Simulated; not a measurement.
# Au2Tl2Cl8, r2SCAN: a self-consistent calculation at fixed positions

Program: an electronic-structure code (development build), plane waves with its own PAW datasets. The cell is strained, with displaced atoms. It was generated, and needn't be a real material.

## Input

Lengths are in Å, energies in eV and positions fractional. Keys for the starting density, mixing and convergence are left out.

```yaml
crystal:
  lattice:
    - [0.029607, 5.712547, -0.016161]
    - [6.158938, -2.82502, -0.029619]
    - [2.093866, 0.036569, -9.272097]
  atoms:
    - { symbol: Au, position: [0.98796, 0.463127, 0.518527] }
    - { symbol: Au, position: [0.526606, 0.520466, 0.013341] }
    - { symbol: Tl, position: [0.19936, 0.986796, 0.740538] }
    - { symbol: Tl, position: [0.73403, 0.973747, 0.269075] }
    - { symbol: Cl, position: [0.805744, 0.138806, 0.577723] }
    - { symbol: Cl, position: [0.7009, 0.871661, 0.931168] }
    - { symbol: Cl, position: [0.221233, 0.897058, 0.430779] }
    - { symbol: Cl, position: [0.322768, 0.129919, 0.079631] }
    - { symbol: Cl, position: [0.729084, 0.520675, 0.668487] }
    - { symbol: Cl, position: [0.13016, 0.446651, 0.84523] }
    - { symbol: Cl, position: [0.28406, 0.450944, 0.341177] }
    - { symbol: Cl, position: [0.785127, 0.54963, 0.13852] }
kpoints:
  mp_grid: { grid: [4, 3, 2], shift: [0.5, 0.5, 0.5] }
magnetization:
  spin_polarized: false
scf:
  occupations: { method: fermi_dirac }
  lower_state_search: "off"
hamiltonian:
  pseudopotentials: { kind: paw }
  xc: r2scan
basis:
  ecutwfc: 500
```

## Result

- Free energy: -57916.5485 eV per cell, -4826.3790 eV per atom (its zero depends on the PAW datasets)
- Energy extrapolated to zero smearing: -57916.5480 eV per cell
- Valence electrons: 120
- k-points at the start of the run: 12
- Spin: not polarised

Electrons near each atom are the smooth valence density's integral over a sphere (radii in Å: Au 1.40, Tl 1.40, Cl 1.28). The spheres may overlap, only waves up to 11 Å⁻¹ are summed, and the values aren't ionic charges.

| Atom | Electrons |
|---|---|
| Au 1 | 18.26 |
| Au 2 | 18.57 |
| Tl 3 | 11.12 |
| Tl 4 | 11.11 |
| Cl 5 | 6.70 |
| Cl 6 | 6.38 |
| Cl 7 | 6.16 |
| Cl 8 | 6.21 |
| Cl 9 | 6.25 |
| Cl 10 | 6.14 |
| Cl 11 | 6.17 |
| Cl 12 | 6.96 |

Long-wave Fourier components of the smooth valence density, as its integral over the cell times exp(-iG·r), in electrons:

| h k l | d, Å | Re | Im |
|---|---|---|---|
| 0 0 1 | 9.259 | -0.92 | 1.18 |
| 0 1 0 | 6.014 | -17.1 | -1.24 |
| 0 1 1 | 5.662 | -1.37 | 5.38 |
| 1 0 0 | 5.177 | 4.26 | 5.53 |
| 1 -1 0 | 5.143 | 4.94 | 0.59 |
| 1 0 1 | 4.730 | -24.0 | 13.3 |
| 1 -1 -1 | 4.681 | 24.6 | 0.67 |
| 0 0 2 | 4.630 | 15.6 | -5.48 |
| 0 1 -1 | 4.591 | -4.95 | 7.79 |
| 1 0 -1 | 4.334 | -38.9 | -7.12 |
| 1 -1 1 | 4.330 | 43.8 | -8.34 |
| 0 1 2 | 4.150 | -36.9 | 4.14 |
| 1 0 2 | 3.641 | 9.85 | 3.27 |
| 1 -1 -2 | 3.609 | 14.4 | 0.93 |

This state isn't known to be the ground state.
